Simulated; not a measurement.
# O8Li2Fe2P2, a composed functional: a self-consistent calculation at fixed positions

Program: an electronic-structure code (development build), plane waves with its own PAW datasets. The cell is strained, with displaced atoms. It was generated, and needn't be a real material.

## Input

Lengths are in Å, energies in eV and positions fractional. Keys for the starting density, mixing and convergence are left out.

```yaml
crystal:
  lattice:
    - [2.788273, 4.213466, 0.018401]
    - [2.795166, -4.218077, 0.02844]
    - [-0.052228, 0.007488, -6.30637]
  atoms:
    - { symbol: O, position: [0.692129, 0.75855, 0.751038] }
    - { symbol: O, position: [0.308184, 0.238326, 0.251568] }
    - { symbol: O, position: [0.762375, 0.695007, 0.254009] }
    - { symbol: O, position: [0.24006, 0.305506, 0.751875] }
    - { symbol: Li, position: [0.671833, 0.313819, 0.750644] }
    - { symbol: Li, position: [0.325181, 0.675201, 0.248307] }
    - { symbol: Fe, position: [0.004341, 0.998536, 0.998845] }
    - { symbol: Fe, position: [0.998495, 0.997959, 0.496851] }
    - { symbol: P, position: [0.343135, 0.647268, 0.747457] }
    - { symbol: P, position: [0.648542, 0.349546, 0.245451] }
    - { symbol: O, position: [0.243411, 0.748857, 0.956134] }
    - { symbol: O, position: [0.751151, 0.238863, 0.456939] }
    - { symbol: O, position: [0.75056, 0.241544, 0.046594] }
    - { symbol: O, position: [0.243464, 0.748994, 0.539355] }
kpoints:
  mp_grid: { grid: [4, 4, 3], shift: [0.5, 0.5, 0.0] }
magnetization:
  spin_polarized: false
scf:
  occupations: { method: fermi_dirac }
  lower_state_search: "off"
hamiltonian:
  pseudopotentials: { kind: paw }
  xc: { exchange: { rpbe: 0.27, rpw86: 0.73 }, correlation: pbe }
basis:
  ecutwfc: 420
```

## Result

- Free energy: -15525.3720 eV per cell, -1108.9551 eV per atom (its zero depends on the PAW datasets)
- Energy extrapolated to zero smearing: -15525.2976 eV per cell
- Valence electrons: 96
- k-points at the start of the run: 24
- Spin: not polarised

Electrons near each atom are the smooth valence density's integral over a sphere (radii in Å: O 0.95, Li 1.40, Fe 1.40, P 1.39). The spheres may overlap, only waves up to 11 Å⁻¹ are summed, and the values aren't ionic charges.

| Atom | Electrons |
|---|---|
| O 1 | 5.79 |
| O 2 | 5.84 |
| O 3 | 5.81 |
| O 4 | 5.82 |
| Li 5 | 3.16 |
| Li 6 | 3.21 |
| Fe 7 | 15.35 |
| Fe 8 | 15.37 |
| P 9 | 8.76 |
| P 10 | 8.83 |
| O 11 | 5.87 |
| O 12 | 5.83 |
| O 13 | 5.90 |
| O 14 | 5.86 |

Long-wave Fourier components of the smooth valence density, as its integral over the cell times exp(-iG·r), in electrons:

| h k l | d, Å | Re | Im |
|---|---|---|---|
| 0 0 1 | 6.306 | -0.10 | -0.40 |
| 0 1 0 | 4.658 | 19.3 | 0.22 |
| 1 0 0 | 4.652 | 19.1 | -0.32 |
| 1 -1 0 | 4.216 | 20.0 | -0.30 |
| 0 1 -1 | 3.774 | 5.82 | 0.17 |
| 1 0 -1 | 3.766 | -6.14 | -0.44 |
| 1 0 1 | 3.721 | 5.97 | -0.58 |
| 0 1 1 | 3.720 | -5.91 | -0.58 |
| 1 -1 1 | 3.509 | -8.34 | -0.50 |
| 1 -1 -1 | 3.501 | 8.27 | -0.44 |
| 0 0 2 | 3.153 | 13.8 | 1.01 |
| 1 1 0 | 2.791 | 28.5 | 1.20 |
| 0 1 -2 | 2.630 | 26.9 | -0.08 |
| 1 0 -2 | 2.625 | 26.3 | -0.92 |

This state isn't known to be the ground state.
